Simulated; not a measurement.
# Sb8Zn8, r2SCAN: a self-consistent calculation at fixed positions

Program: an electronic-structure code (development build), plane waves with its own PAW datasets. The cell is a known structure type with other elements put in, at an estimated volume. It was generated, and needn't be a real material.

## Input

Lengths are in Å, energies in eV and positions fractional. Keys for the starting density, mixing and convergence are left out.

```yaml
crystal:
  lattice:
    - [5.956639, 0.0, 0.0]
    - [0.0, 7.639022, 0.0]
    - [0.0, 0.0, 7.934906]
  atoms:
    - { symbol: Sb, position: [0.1382, 0.07269, 0.10084] }
    - { symbol: Sb, position: [0.3618, 0.92731, 0.60084] }
    - { symbol: Sb, position: [0.6382, 0.42731, 0.89916] }
    - { symbol: Sb, position: [0.8618, 0.57269, 0.39916] }
    - { symbol: Sb, position: [0.8618, 0.92731, 0.89916] }
    - { symbol: Sb, position: [0.6382, 0.07269, 0.39916] }
    - { symbol: Sb, position: [0.3618, 0.57269, 0.10084] }
    - { symbol: Sb, position: [0.1382, 0.42731, 0.60084] }
    - { symbol: Zn, position: [0.54145, 0.62021, 0.63546] }
    - { symbol: Zn, position: [0.95855, 0.37979, 0.13546] }
    - { symbol: Zn, position: [0.04145, 0.87979, 0.36454] }
    - { symbol: Zn, position: [0.45855, 0.12021, 0.86454] }
    - { symbol: Zn, position: [0.45855, 0.37979, 0.36454] }
    - { symbol: Zn, position: [0.04145, 0.62021, 0.86454] }
    - { symbol: Zn, position: [0.95855, 0.12021, 0.63546] }
    - { symbol: Zn, position: [0.54145, 0.87979, 0.13546] }
kpoints:
  mp_grid: { grid: [3, 3, 3], shift: [0.5, 0.0, 0.0] }
magnetization:
  spin_polarized: false
scf:
  occupations: { method: cold, width: 0.0172 }
  lower_state_search: "off"
hamiltonian:
  pseudopotentials: { kind: paw }
  xc: r2scan
basis:
  ecutwfc: 500
```

## Result

- Free energy: -78597.7357 eV per cell, -4912.3585 eV per atom (its zero depends on the PAW datasets)
- Energy extrapolated to zero smearing: -78597.7357 eV per cell
- Valence electrons: 216
- k-points at the start of the run: 8
- Spin: not polarised

Electrons near each atom are the smooth valence density's integral over a sphere (radii in Å: Sb 1.40, Zn 1.40). The spheres may overlap, only waves up to 11 Å⁻¹ are summed, and the values aren't ionic charges.

| Atom | Electrons |
|---|---|
| Sb 1 | 13.36 |
| Sb 2 | 13.36 |
| Sb 3 | 13.36 |
| Sb 4 | 13.36 |
| Sb 5 | 13.36 |
| Sb 6 | 13.36 |
| Sb 7 | 13.36 |
| Sb 8 | 13.36 |
| Zn 9 | 11.26 |
| Zn 10 | 11.26 |
| Zn 11 | 11.26 |
| Zn 12 | 11.26 |
| Zn 13 | 11.26 |
| Zn 14 | 11.26 |
| Zn 15 | 11.26 |
| Zn 16 | 11.26 |

Long-wave Fourier components of the smooth valence density, as its integral over the cell times exp(-iG·r), in electrons:

| h k l | d, Å | Re | Im |
|---|---|---|---|
| 1 1 1 | 4.042 | 4.96 | 0.00 |
| 1 1 -1 | 4.042 | 4.96 | 0.00 |
| 1 -1 1 | 4.042 | 4.96 | 0.00 |
| 1 -1 -1 | 4.042 | 4.96 | 0.00 |
| 0 0 2 | 3.967 | 15.8 | 0.00 |
| 0 2 0 | 3.820 | 56.2 | 0.00 |
| 0 2 1 | 3.442 | 17.2 | 0.00 |
| 0 2 -1 | 3.442 | -17.2 | 0.00 |
| 1 0 2 | 3.302 | -37.9 | 0.00 |
| 1 0 -2 | 3.302 | 37.9 | 0.00 |
| 1 1 2 | 3.031 | -64.1 | 0.00 |
| 1 1 -2 | 3.031 | 64.1 | 0.00 |
| 1 -1 2 | 3.031 | 64.1 | 0.00 |
| 1 -1 -2 | 3.031 | -64.1 | 0.00 |

This state isn't known to be the ground state.
